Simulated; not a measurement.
# Ti2Sm2GeGa, a composed functional: a self-consistent calculation at fixed positions

Program: an electronic-structure code (development build), plane waves with its own PAW datasets. The cell is a crystal's, with a point defect. It was generated, and needn't be a real material.

## Input

Lengths are in Å, energies in eV and positions fractional. Keys for the starting density, mixing and convergence are left out.

```yaml
crystal:
  lattice:
    - [4.217451, 0.011215, -0.072399]
    - [0.011215, 4.04098, -0.024479]
    - [-0.137673, -0.046549, 8.220855]
  atoms:
    - { symbol: Ti, position: [0.77386, 0.249312, 0.002888] }
    - { symbol: Ti, position: [0.232575, 0.797491, 0.996564] }
    - { symbol: Sm, position: [0.232889, 0.216565, 0.647341] }
    - { symbol: Sm, position: [0.724539, 0.752715, 0.342949] }
    - { symbol: Ge, position: [0.271264, 0.23876, 0.297498] }
    - { symbol: Ga, position: [0.756497, 0.775013, 0.696834] }
kpoints:
  mp_grid: { grid: [4, 5, 3], shift: [0.5, 0.0, 0.5] }
magnetization:
  spin_polarized: false
scf:
  occupations: { method: fermi_dirac }
  lower_state_search: "off"
hamiltonian:
  pseudopotentials: { kind: paw }
  xc: { exchange: rpw86, correlation: pbe }
basis:
  ecutwfc: 420
```

## Result

- Free energy: -29785.3608 eV per cell, -4964.2268 eV per atom (its zero depends on the PAW datasets)
- Energy extrapolated to zero smearing: -29784.7194 eV per cell
- Valence electrons: 83
- k-points at the start of the run: 30
- Spin: not polarised

Electrons near each atom are the smooth valence density's integral over a sphere (radii in Å: Ti 1.40, Sm 1.40, Ge 1.40, Ga 1.40). The spheres may overlap, only waves up to 11 Å⁻¹ are summed, and the values aren't ionic charges.

| Atom | Electrons |
|---|---|
| Ti 1 | 10.65 |
| Ti 2 | 10.65 |
| Sm 3 | 13.75 |
| Sm 4 | 13.75 |
| Ge 5 | 13.07 |
| Ga 6 | 12.15 |

Long-wave Fourier components of the smooth valence density, as its integral over the cell times exp(-iG·r), in electrons:

| h k l | d, Å | Re | Im |
|---|---|---|---|
| 0 0 1 | 8.217 | -2.42 | -1.49 |
| 1 0 0 | 4.216 | 0.68 | -0.80 |
| 0 0 2 | 4.108 | -7.28 | -0.54 |
| 0 1 0 | 4.041 | 7.65 | -0.99 |
| 1 0 -1 | 3.803 | 5.44 | -3.78 |
| 1 0 1 | 3.700 | 0.02 | 4.42 |
| 0 1 -1 | 3.643 | 3.83 | -2.49 |
| 0 1 1 | 3.610 | -3.08 | 2.27 |
| 1 0 -2 | 2.993 | 7.26 | 2.97 |
| 1 1 0 | 2.925 | -20.7 | -3.74 |
| 1 -1 0 | 2.910 | 21.4 | -1.98 |
| 0 1 -2 | 2.898 | 5.07 | 1.58 |
| 1 0 2 | 2.894 | -1.18 | -3.19 |
| 0 1 2 | 2.864 | -5.11 | -2.33 |

This state isn't known to be the ground state.
